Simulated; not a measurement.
# AgBr, PBE: a self-consistent calculation at fixed positions

Program: an electronic-structure code (development build), plane waves with its own PAW datasets. The cell is a known structure type with other elements put in, at an estimated volume. It was generated, and needn't be a real material.

## Input

Lengths are in Å, energies in eV and positions fractional. Keys for the starting density, mixing and convergence are left out.

```yaml
crystal:
  lattice:
    - [0.0, 2.899708, 2.899708]
    - [2.899708, 0.0, 2.899708]
    - [2.899708, 2.899708, 0.0]
  atoms:
    - { symbol: Ag, position: [0.5, 0.5, 0.5] }
    - { symbol: Br, position: [0.0, 0.0, 0.0] }
kpoints:
  mp_grid: { grid: [5, 5, 5], shift: [0.0, 0.0, 0.0] }
magnetization:
  spin_polarized: false
scf:
  occupations: { method: methfessel_paxton, width: 0.0158 }
  lower_state_search: "off"
hamiltonian:
  pseudopotentials: { kind: paw }
  xc: pbe
basis:
  ecutwfc: 420
```

## Result

- Free energy: -10374.3590 eV per cell, -5187.1795 eV per atom (its zero depends on the PAW datasets)
- Energy extrapolated to zero smearing: -10374.3590 eV per cell
- Valence electrons: 26
- k-points at the start of the run: 10
- Spin: not polarised

Electrons near each atom are the smooth valence density's integral over a sphere (radii in Å: Ag 1.40, Br 1.40). The spheres may overlap, only waves up to 11 Å⁻¹ are summed, and the values aren't ionic charges.

| Atom | Electrons |
|---|---|
| Ag 1 | 17.85 |
| Br 2 | 6.07 |

Long-wave Fourier components of the smooth valence density, as its integral over the cell times exp(-iG·r), in electrons:

| h k l | d, Å | Re | Im |
|---|---|---|---|
| 0 0 1 | 3.348 | -10.2 | 0.00 |
| 0 1 0 | 3.348 | -10.2 | 0.00 |
| 1 0 0 | 3.348 | -10.2 | 0.00 |
| 1 1 1 | 3.348 | -10.2 | 0.00 |
| 0 1 1 | 2.900 | 15.0 | 0.00 |
| 1 0 1 | 2.900 | 15.0 | 0.00 |
| 1 1 0 | 2.900 | 15.0 | 0.00 |
| 0 1 -1 | 2.050 | 9.61 | 0.00 |
| 1 0 -1 | 2.050 | 9.61 | 0.00 |
| 1 1 2 | 2.050 | 9.61 | 0.00 |
| 1 2 1 | 2.050 | 9.61 | 0.00 |
| 1 -1 0 | 2.050 | 9.61 | 0.00 |
| 2 1 1 | 2.050 | 9.61 | 0.00 |
| 0 1 2 | 1.749 | -6.65 | 0.00 |

This state isn't known to be the ground state.
